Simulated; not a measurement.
# Hg8O4Cl4, r2SCAN: a self-consistent calculation at fixed positions

Program: an electronic-structure code (development build), plane waves with its own PAW datasets. The cell is strained, with displaced atoms. It was generated, and needn't be a real material.

## Input

Lengths are in Å, energies in eV and positions fractional. Keys for the starting density, mixing and convergence are left out.

```yaml
crystal:
  lattice:
    - [-0.001063, 5.774891, 0.001305]
    - [2.044112, -2.886593, 5.436208]
    - [7.480486, -0.002606, -5.437274]
  atoms:
    - { symbol: Hg, position: [0.513195, 0.519543, 0.498784] }
    - { symbol: Hg, position: [0.000918, 0.480235, 0.013379] }
    - { symbol: Hg, position: [0.6073, 0.018262, 0.747409] }
    - { symbol: Hg, position: [0.418987, 0.009748, 0.258296] }
    - { symbol: O, position: [0.752939, 0.159798, 0.962916] }
    - { symbol: O, position: [0.5591, 0.810538, 0.530425] }
    - { symbol: O, position: [0.304065, 0.846502, 0.031959] }
    - { symbol: O, position: [0.422257, 0.179347, 0.462599] }
    - { symbol: Cl, position: [0.461186, 0.368802, 0.145255] }
    - { symbol: Cl, position: [0.09001, 0.621974, 0.351877] }
    - { symbol: Cl, position: [0.552716, 0.610451, 0.845348] }
    - { symbol: Cl, position: [0.917236, 0.37267, 0.641297] }
    - { symbol: Hg, position: [0.260613, 0.084902, 0.890358] }
    - { symbol: Hg, position: [0.143093, 0.897574, 0.610603] }
    - { symbol: Hg, position: [0.732028, 0.90915, 0.109747] }
    - { symbol: Hg, position: [0.884043, 0.105189, 0.380849] }
kpoints:
  mp_grid: { grid: [4, 3, 2], shift: [0.5, 0.5, 0.5] }
magnetization:
  spin_polarized: false
scf:
  occupations: { method: gaussian, width: 0.0861 }
  lower_state_search: "off"
hamiltonian:
  pseudopotentials: { kind: paw }
  xc: r2scan
basis:
  ecutwfc: 500
```

## Result

- Free energy: -117223.0878 eV per cell, -7326.4430 eV per atom (its zero depends on the PAW datasets)
- Energy extrapolated to zero smearing: -117223.0878 eV per cell
- Valence electrons: 212
- k-points at the start of the run: 12
- Spin: not polarised

Electrons near each atom are the smooth valence density's integral over a sphere (radii in Å: Hg 1.40, O 0.95, Cl 1.28). The spheres may overlap, only waves up to 11 Å⁻¹ are summed, and the values aren't ionic charges.

| Atom | Electrons |
|---|---|
| Hg 1 | 19.32 |
| Hg 2 | 18.79 |
| Hg 3 | 18.93 |
| Hg 4 | 19.04 |
| O 5 | 5.79 |
| O 6 | 5.87 |
| O 7 | 5.62 |
| O 8 | 5.73 |
| Cl 9 | 6.25 |
| Cl 10 | 6.24 |
| Cl 11 | 6.21 |
| Cl 12 | 6.24 |
| Hg 13 | 18.67 |
| Hg 14 | 18.61 |
| Hg 15 | 18.73 |
| Hg 16 | 18.63 |

Long-wave Fourier components of the smooth valence density, as its integral over the cell times exp(-iG·r), in electrons:

| h k l | d, Å | Re | Im |
|---|---|---|---|
| 0 0 1 | 8.915 | -0.92 | -2.46 |
| 0 1 0 | 5.599 | 50.6 | -3.35 |
| 0 1 -1 | 5.437 | 4.40 | -5.13 |
| 1 0 0 | 5.133 | -20.6 | 1.51 |
| 1 -1 0 | 5.132 | -20.2 | 3.40 |
| 1 0 -1 | 4.704 | 2.48 | 2.22 |
| 1 -1 1 | 4.702 | -6.71 | 3.23 |
| 0 0 2 | 4.458 | 23.1 | -0.60 |
| 0 1 1 | 4.259 | 0.94 | -3.29 |
| 1 -1 -1 | 4.231 | -32.8 | 2.69 |
| 1 0 1 | 4.230 | 18.4 | 0.92 |
| 0 1 -2 | 4.051 | -67.2 | -0.20 |
| 1 0 -2 | 3.590 | 8.01 | -1.98 |
| 1 -1 2 | 3.588 | 17.4 | 6.75 |

This state isn't known to be the ground state.
